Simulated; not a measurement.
# HfF6K2, PBE: a self-consistent calculation at fixed positions

Program: an electronic-structure code (development build), plane waves with its own PAW datasets. The cell is disordered. It was generated, and needn't be a real material.

## Input

Lengths are in Å, energies in eV and positions fractional. Keys for the starting density, mixing and convergence are left out.

```yaml
crystal:
  lattice:
    - [5.775066, 0.01787, 1.18001]
    - [-0.259396, 4.766575, -1.228789]
    - [-0.12318, 0.372177, 5.256248]
  atoms:
    - { symbol: Hf, position: [0.565373, 0.067169, 0.886039] }
    - { symbol: F, position: [0.101841, 0.722493, 0.81515] }
    - { symbol: F, position: [0.902286, 0.199616, 0.552614] }
    - { symbol: F, position: [0.778557, 0.511563, 0.811007] }
    - { symbol: F, position: [0.039072, 0.518092, 0.53721] }
    - { symbol: F, position: [0.453471, 0.449587, 0.640554] }
    - { symbol: F, position: [0.349298, 0.39539, 0.336183] }
    - { symbol: K, position: [0.715157, 0.739861, 0.309469] }
    - { symbol: K, position: [0.07412, 0.253455, 0.989898] }
kpoints:
  mp_grid: { grid: [3, 4, 4], shift: [0.5, 0.5, 0.5] }
magnetization:
  spin_polarized: false
scf:
  occupations: { method: gaussian, width: 0.1442 }
  lower_state_search: "off"
hamiltonian:
  pseudopotentials: { kind: paw }
  xc: pbe
basis:
  ecutwfc: 420
```

## Result

- Free energy: -23636.1869 eV per cell, -2626.2430 eV per atom (its zero depends on the PAW datasets)
- Energy extrapolated to zero smearing: -23636.1445 eV per cell
- Valence electrons: 86
- k-points at the start of the run: 24
- Spin: not polarised

Electrons near each atom are the smooth valence density's integral over a sphere (radii in Å: Hf 1.40, F 0.96, K 1.40). The spheres may overlap, only waves up to 11 Å⁻¹ are summed, and the values aren't ionic charges.

| Atom | Electrons |
|---|---|
| Hf 1 | 23.42 |
| F 2 | 6.60 |
| F 3 | 6.64 |
| F 4 | 6.65 |
| F 5 | 6.60 |
| F 6 | 6.61 |
| F 7 | 6.59 |
| K 8 | 7.90 |
| K 9 | 7.93 |

Long-wave Fourier components of the smooth valence density, as its integral over the cell times exp(-iG·r), in electrons:

| h k l | d, Å | Re | Im |
|---|---|---|---|
| 1 0 0 | 5.788 | -7.58 | 10.3 |
| 0 0 1 | 5.117 | 6.04 | 23.3 |
| 0 1 0 | 4.838 | -4.18 | -13.4 |
| 1 0 1 | 4.186 | -15.7 | 0.17 |
| 0 1 -1 | 3.846 | 15.5 | -8.47 |
| 1 -1 0 | 3.845 | -11.7 | 4.05 |
| 1 1 0 | 3.592 | -15.8 | 14.9 |
| 1 0 -1 | 3.557 | -4.62 | 6.77 |
| 1 -1 1 | 3.502 | -5.78 | -30.0 |
| 0 1 1 | 3.257 | 24.0 | 0.78 |
| 1 1 -1 | 2.970 | -4.91 | 0.44 |
| 1 1 1 | 2.910 | -16.5 | 3.80 |
| 2 0 0 | 2.894 | 15.5 | -11.1 |
| 1 -1 -1 | 2.772 | -21.5 | 15.2 |

This state isn't known to be the ground state.
